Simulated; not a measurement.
# Ba2MnUO6, r2SCAN: a self-consistent calculation at fixed positions

Program: an electronic-structure code (development build), plane waves with its own PAW datasets. The cell matches entry 1001128 of the Crystallography Open Database, at 1.031 times its volume per atom.

## Input

Lengths are in Å, energies in eV and positions fractional. Keys for the starting density, mixing and convergence are left out.

```yaml
crystal:
  lattice:
    - [0.0, 4.277931, 4.277931]
    - [4.277931, 0.0, 4.277931]
    - [4.277931, 4.277931, 0.0]
  atoms:
    - { symbol: Ba, position: [0.25, 0.25, 0.25] }
    - { symbol: Ba, position: [0.75, 0.75, 0.75] }
    - { symbol: Mn, position: [0.5, 0.5, 0.5] }
    - { symbol: U, position: [0.0, 0.0, 0.0] }
    - { symbol: O, position: [0.75, 0.25, 0.25] }
    - { symbol: O, position: [0.25, 0.75, 0.25] }
    - { symbol: O, position: [0.25, 0.75, 0.75] }
    - { symbol: O, position: [0.75, 0.25, 0.75] }
    - { symbol: O, position: [0.25, 0.25, 0.75] }
    - { symbol: O, position: [0.75, 0.75, 0.25] }
kpoints:
  mp_grid: { grid: [4, 4, 4], shift: [0.0, 0.0, 0.0] }
magnetization:
  spin_polarized: false
scf:
  occupations: { method: fermi_dirac }
  lower_state_search: standard
hamiltonian:
  pseudopotentials: { kind: paw }
  xc: r2scan
basis:
  ecutwfc: 500
```

## Result

- Free energy: -33356.1454 eV per cell, -3335.6145 eV per atom (its zero depends on the PAW datasets)
- Energy extrapolated to zero smearing: -33355.9960 eV per cell
- Valence electrons: 85
- k-points at the start of the run: 8
- Spin: not polarised

Electrons near each atom are the smooth valence density's integral over a sphere (radii in Å: Ba 1.40, Mn 1.40, U 1.40, O 0.95). The spheres may overlap, only waves up to 11 Å⁻¹ are summed, and the values aren't ionic charges.

| Atom | Electrons |
|---|---|
| Ba 1 | 7.33 |
| Ba 2 | 7.33 |
| Mn 3 | 14.34 |
| U 4 | 11.29 |
| O 5 | 5.67 |
| O 6 | 5.67 |
| O 7 | 5.67 |
| O 8 | 5.67 |
| O 9 | 5.67 |
| O 10 | 5.67 |

Long-wave Fourier components of the smooth valence density, as the integral over the cell of the density times exp(-iG·r), in electrons:

| h k l | d, Å | Re | Im |
|---|---|---|---|
| 0 0 1 | 4.940 | -3.30 | 0.00 |
| 0 1 0 | 4.940 | -3.30 | 0.00 |
| 1 0 0 | 4.940 | -3.30 | 0.00 |
| 1 1 1 | 4.940 | -3.30 | 0.00 |
| 0 1 1 | 4.278 | 20.0 | 0.00 |
| 1 0 1 | 4.278 | 20.0 | 0.00 |
| 1 1 0 | 4.278 | 20.0 | 0.00 |
| 0 1 -1 | 3.025 | 13.6 | 0.00 |
| 1 0 -1 | 3.025 | 13.6 | 0.00 |
| 1 1 2 | 3.025 | 13.6 | 0.00 |
| 1 2 1 | 3.025 | 13.6 | 0.00 |
| 1 -1 0 | 3.025 | 13.6 | 0.00 |
| 2 1 1 | 3.025 | 13.6 | 0.00 |
| 0 1 2 | 2.580 | -5.33 | 0.00 |

This state isn't known to be the ground state. Spin polarisation was switched off, and a magnetic state may lie much lower.
